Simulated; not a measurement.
# H6Cs2Tl2, a composed functional: a self-consistent calculation at fixed positions

Program: an electronic-structure code (development build), plane waves with its own PAW datasets. The cell is a known structure type with other elements put in, then strained and with its atoms displaced. It was generated, and needn't be a real material.

## Input

Lengths are in Å, energies in eV and positions fractional. Keys for the starting density, mixing and convergence are left out.

```yaml
crystal:
  lattice:
    - [5.632386, 0.077355, 0.051676]
    - [0.090089, 6.703966, 0.029517]
    - [-2.598986, 0.000374, 8.447615]
  atoms:
    - { symbol: H, position: [0.902935, 0.25261, 0.635523] }
    - { symbol: H, position: [0.100002, 0.755546, 0.369483] }
    - { symbol: Cs, position: [0.173439, 0.753041, 0.763975] }
    - { symbol: Cs, position: [0.820074, 0.243142, 0.239329] }
    - { symbol: H, position: [0.700331, 0.453385, 0.820401] }
    - { symbol: H, position: [0.289879, 0.960422, 0.168221] }
    - { symbol: H, position: [0.291912, 0.554561, 0.168616] }
    - { symbol: H, position: [0.695803, 0.066628, 0.824608] }
    - { symbol: Tl, position: [0.749112, 0.24331, 0.757786] }
    - { symbol: Tl, position: [0.23486, 0.749571, 0.232578] }
kpoints:
  mp_grid: { grid: [4, 3, 2], shift: [0.0, 0.0, 0.0] }
magnetization:
  spin_polarized: false
scf:
  occupations: { method: fermi_dirac, width: 0.0791 }
  lower_state_search: "off"
hamiltonian:
  pseudopotentials: { kind: paw }
  xc:
    exchange: { pbe: { weight: 1.0, kappa: 0.964, mu: 0.1457 } }
    correlation: { pbe: { weight: 1.0, beta: 0.0336 } }
basis:
  ecutwfc: 420
```

## Result

- Free energy: -34025.0191 eV per cell, -3402.5019 eV per atom (its zero depends on the PAW datasets)
- Energy extrapolated to zero smearing: -34024.9706 eV per cell
- Valence electrons: 50
- k-points at the start of the run: 14
- Spin: not polarised

Electrons near each atom are the smooth valence density's integral over a sphere (radii in Å: H 0.66, Cs 1.40, Tl 1.40). The spheres may overlap, only waves up to 11 Å⁻¹ are summed, and the values aren't ionic charges.

| Atom | Electrons |
|---|---|
| H 1 | 0.73 |
| H 2 | 0.71 |
| Cs 3 | 6.67 |
| Cs 4 | 6.67 |
| H 5 | 0.74 |
| H 6 | 0.71 |
| H 7 | 0.78 |
| H 8 | 0.86 |
| Tl 9 | 12.04 |
| Tl 10 | 11.91 |

Long-wave Fourier components of the smooth valence density, as its integral over the cell times exp(-iG·r), in electrons:

| h k l | d, Å | Re | Im |
|---|---|---|---|
| 0 0 1 | 8.471 | 3.53 | 0.12 |
| 0 1 0 | 6.702 | 0.87 | -0.09 |
| 1 0 0 | 5.397 | 6.76 | 0.12 |
| 1 0 -1 | 5.286 | 12.9 | 0.13 |
| 0 1 1 | 5.277 | 11.3 | 0.91 |
| 0 1 -1 | 5.234 | -11.2 | 0.53 |
| 1 1 0 | 4.263 | 29.5 | 1.57 |
| 0 0 2 | 4.235 | -30.0 | -1.01 |
| 1 1 -1 | 4.197 | 4.77 | 0.19 |
| 1 -1 0 | 4.146 | -28.6 | -0.75 |
| 1 -1 -1 | 4.106 | -4.52 | -0.01 |
| 1 0 1 | 4.057 | -13.6 | -1.49 |
| 1 0 -2 | 3.919 | -1.18 | -0.33 |
| 0 1 2 | 3.594 | 0.04 | 0.35 |

This state isn't known to be the ground state.
